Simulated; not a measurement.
# ZrP, HSE06: a self-consistent calculation at fixed positions

Program: an electronic-structure code (development build), plane waves with its own PAW datasets. The cell is a known structure type with other elements put in, at an estimated volume. It was generated, and needn't be a real material.

## Input

Lengths are in Å, energies in eV and positions fractional. Keys for the starting density, mixing and convergence are left out.

```yaml
crystal:
  lattice:
    - [0.0, 2.695076, 2.695076]
    - [2.695076, 0.0, 2.695076]
    - [2.695076, 2.695076, 0.0]
  atoms:
    - { symbol: Zr, position: [0.0, 0.0, 0.0] }
    - { symbol: P, position: [0.5, 0.5, 0.5] }
kpoints:
  mp_grid: { grid: [4, 4, 4], shift: [0, 0, 0] }
magnetization:
  spin_polarized: false
scf:
  occupations: { method: fermi_dirac }
hamiltonian:
  pseudopotentials: { kind: paw }
  xc: hse06
basis:
  ecutwfc: 420
```

## Result

The hybrid ran on the mesh above. Its free energy and density were then corrected to a 6×6×6 mesh, by adding the change that a PBE run showed between the two meshes.

- Free energy: -4945.1362 eV per cell, -2472.5681 eV per atom (its zero depends on the PAW datasets)
- Valence electrons: 17
- k-points at the start of the run: 8
- Spin: not polarised

Electrons near each atom are the smooth valence density's integral over a sphere (radii in Å: Zr 1.40, P 1.39). The spheres may overlap, only waves up to 11 Å⁻¹ are summed, and the values aren't ionic charges.

| Atom | Electrons |
|---|---|
| Zr 1 | 9.92 |
| P 2 | 4.79 |

Long-wave Fourier components of the smooth valence density, as its integral over the cell times exp(-iG·r), in electrons:

| h k l | d, Å | Re | Im |
|---|---|---|---|
| 0 0 1 | 3.112 | 4.11 | 0.00 |
| 0 1 0 | 3.112 | 4.11 | 0.00 |
| 1 0 0 | 3.112 | 4.11 | 0.00 |
| 1 1 1 | 3.112 | 4.11 | 0.00 |
| 0 1 1 | 2.695 | 6.44 | 0.00 |
| 1 0 1 | 2.695 | 6.44 | 0.00 |
| 1 1 0 | 2.695 | 6.44 | 0.00 |
| 0 1 -1 | 1.906 | 3.01 | 0.00 |
| 1 0 -1 | 1.906 | 3.01 | 0.00 |
| 1 1 2 | 1.906 | 3.01 | 0.00 |
| 1 2 1 | 1.906 | 3.01 | 0.00 |
| 1 -1 0 | 1.906 | 3.01 | 0.00 |
| 2 1 1 | 1.906 | 3.01 | 0.00 |
| 0 1 2 | 1.625 | 2.06 | 0.00 |

This state isn't known to be the ground state.
